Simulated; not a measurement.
# Ge4Zr2, PBE: a self-consistent calculation at fixed positions

Program: an electronic-structure code (development build), plane waves with its own PAW datasets. The cell is disordered. It was generated, and needn't be a real material.

## Input

Lengths are in Å, energies in eV and positions fractional. Keys for the starting density, mixing and convergence are left out.

```yaml
crystal:
  lattice:
    - [4.74616, 0.131664, 0.308497]
    - [-0.050326, 5.334742, -0.171986]
    - [-0.255828, 0.258443, 4.498728]
  atoms:
    - { symbol: Ge, position: [0.717468, 0.442961, 0.642829] }
    - { symbol: Ge, position: [0.86703, 0.965503, 0.655879] }
    - { symbol: Zr, position: [0.524715, 0.699758, 0.137121] }
    - { symbol: Zr, position: [0.988899, 0.251283, 0.145643] }
    - { symbol: Ge, position: [0.3696, 0.052152, 0.557054] }
    - { symbol: Ge, position: [0.196834, 0.608903, 0.643344] }
kpoints:
  mp_grid: { grid: [4, 4, 4], shift: [0.5, 0.0, 0.5] }
magnetization:
  spin_polarized: false
scf:
  occupations: { method: fermi_dirac }
  lower_state_search: "off"
hamiltonian:
  pseudopotentials: { kind: paw }
  xc: pbe
basis:
  ecutwfc: 420
```

## Result

- Free energy: -25547.1562 eV per cell, -4257.8594 eV per atom (its zero depends on the PAW datasets)
- Energy extrapolated to zero smearing: -25547.0878 eV per cell
- Valence electrons: 80
- k-points at the start of the run: 32
- Spin: not polarised

Electrons near each atom are the smooth valence density's integral over a sphere (radii in Å: Ge 1.40, Zr 1.40). The spheres may overlap, only waves up to 11 Å⁻¹ are summed, and the values aren't ionic charges.

| Atom | Electrons |
|---|---|
| Ge 1 | 13.33 |
| Ge 2 | 13.35 |
| Zr 3 | 10.00 |
| Zr 4 | 10.03 |
| Ge 5 | 13.23 |
| Ge 6 | 13.28 |

Long-wave Fourier components of the smooth valence density, as its integral over the cell times exp(-iG·r), in electrons:

| h k l | d, Å | Re | Im |
|---|---|---|---|
| 0 1 0 | 5.335 | -0.42 | 1.66 |
| 1 0 0 | 4.757 | 1.42 | 2.51 |
| 0 0 1 | 4.512 | -21.1 | 18.7 |
| 1 1 0 | 3.579 | 6.85 | -8.87 |
| 1 -1 0 | 3.523 | -3.72 | 4.78 |
| 0 1 1 | 3.489 | -8.79 | -0.25 |
| 0 1 -1 | 3.403 | -1.76 | 0.53 |
| 1 0 1 | 3.289 | -1.17 | 7.45 |
| 1 0 -1 | 3.259 | 4.49 | -0.48 |
| 1 1 1 | 2.837 | -13.6 | -1.28 |
| 1 -1 -1 | 2.790 | -3.25 | 17.8 |
| 1 1 -1 | 2.772 | 14.9 | -13.9 |
| 1 -1 1 | 2.763 | 16.0 | 9.97 |
| 0 2 0 | 2.668 | 14.9 | -7.58 |

This state isn't known to be the ground state.
